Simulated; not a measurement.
# Ta2S4In2, PBE: a self-consistent calculation at fixed positions

Program: an electronic-structure code (development build), plane waves with its own PAW datasets. The cell is a known structure type with other elements put in, at an estimated volume. It was generated, and needn't be a real material.

## Input

Lengths are in Å, energies in eV and positions fractional. Keys for the starting density, mixing and convergence are left out.

```yaml
crystal:
  lattice:
    - [1.660261, 2.875655, 0.0]
    - [-1.660261, 2.875655, 0.0]
    - [0.0, 0.0, 17.518825]
  atoms:
    - { symbol: Ta, position: [0.3333, 0.3334, 0.25] }
    - { symbol: Ta, position: [0.6666, 0.6667, 0.75] }
    - { symbol: S, position: [0.0, 0.0, 0.16] }
    - { symbol: S, position: [0.0, 0.0, 0.66] }
    - { symbol: S, position: [0.0, 0.0, 0.34] }
    - { symbol: S, position: [0.0, 0.0, 0.84] }
    - { symbol: In, position: [0.0, 0.0, 0.0] }
    - { symbol: In, position: [0.0, 0.0, 0.5] }
kpoints:
  mp_grid: { grid: [6, 6, 1], shift: [0.0, 0.0, 0.5] }
magnetization:
  spin_polarized: false
scf:
  occupations: { method: fermi_dirac }
  lower_state_search: "off"
hamiltonian:
  pseudopotentials: { kind: paw }
  xc: pbe
basis:
  ecutwfc: 420
```

## Result

- Free energy: -34675.3833 eV per cell, -4334.4229 eV per atom (its zero depends on the PAW datasets)
- Energy extrapolated to zero smearing: -34675.3307 eV per cell
- Valence electrons: 76
- k-points at the start of the run: 13
- Spin: not polarised

Electrons near each atom are the smooth valence density's integral over a sphere (radii in Å: Ta 1.40, S 1.32, In 1.40). The spheres may overlap, only waves up to 11 Å⁻¹ are summed, and the values aren't ionic charges.

| Atom | Electrons |
|---|---|
| Ta 1 | 11.34 |
| Ta 2 | 11.34 |
| S 3 | 5.52 |
| S 4 | 5.52 |
| S 5 | 5.52 |
| S 6 | 5.52 |
| In 7 | 11.33 |
| In 8 | 11.33 |

Long-wave Fourier components of the smooth valence density, as its integral over the cell times exp(-iG·r), in electrons:

| h k l | d, Å | Re | Im |
|---|---|---|---|
| 0 0 2 | 8.759 | -9.00 | 0.00 |
| 0 0 4 | 4.380 | 27.3 | 0.00 |
| 0 0 6 | 2.920 | 11.9 | 0.00 |
| 1 0 0 | 2.876 | 18.0 | 0.00 |
| 0 1 0 | 2.876 | 18.0 | 0.00 |
| 1 1 0 | 2.876 | 18.0 | 0.00 |
| 1 0 1 | 2.838 | -10.6 | 0.00 |
| 1 0 -1 | 2.838 | 10.6 | 0.00 |
| 0 1 1 | 2.838 | -10.6 | 0.00 |
| 0 1 -1 | 2.838 | 10.6 | 0.00 |
| 1 1 1 | 2.838 | 10.6 | 0.00 |
| 1 1 -1 | 2.838 | -10.6 | 0.00 |
| 1 0 2 | 2.732 | 15.8 | 0.00 |
| 1 0 -2 | 2.732 | 15.8 | 0.00 |

This state isn't known to be the ground state.
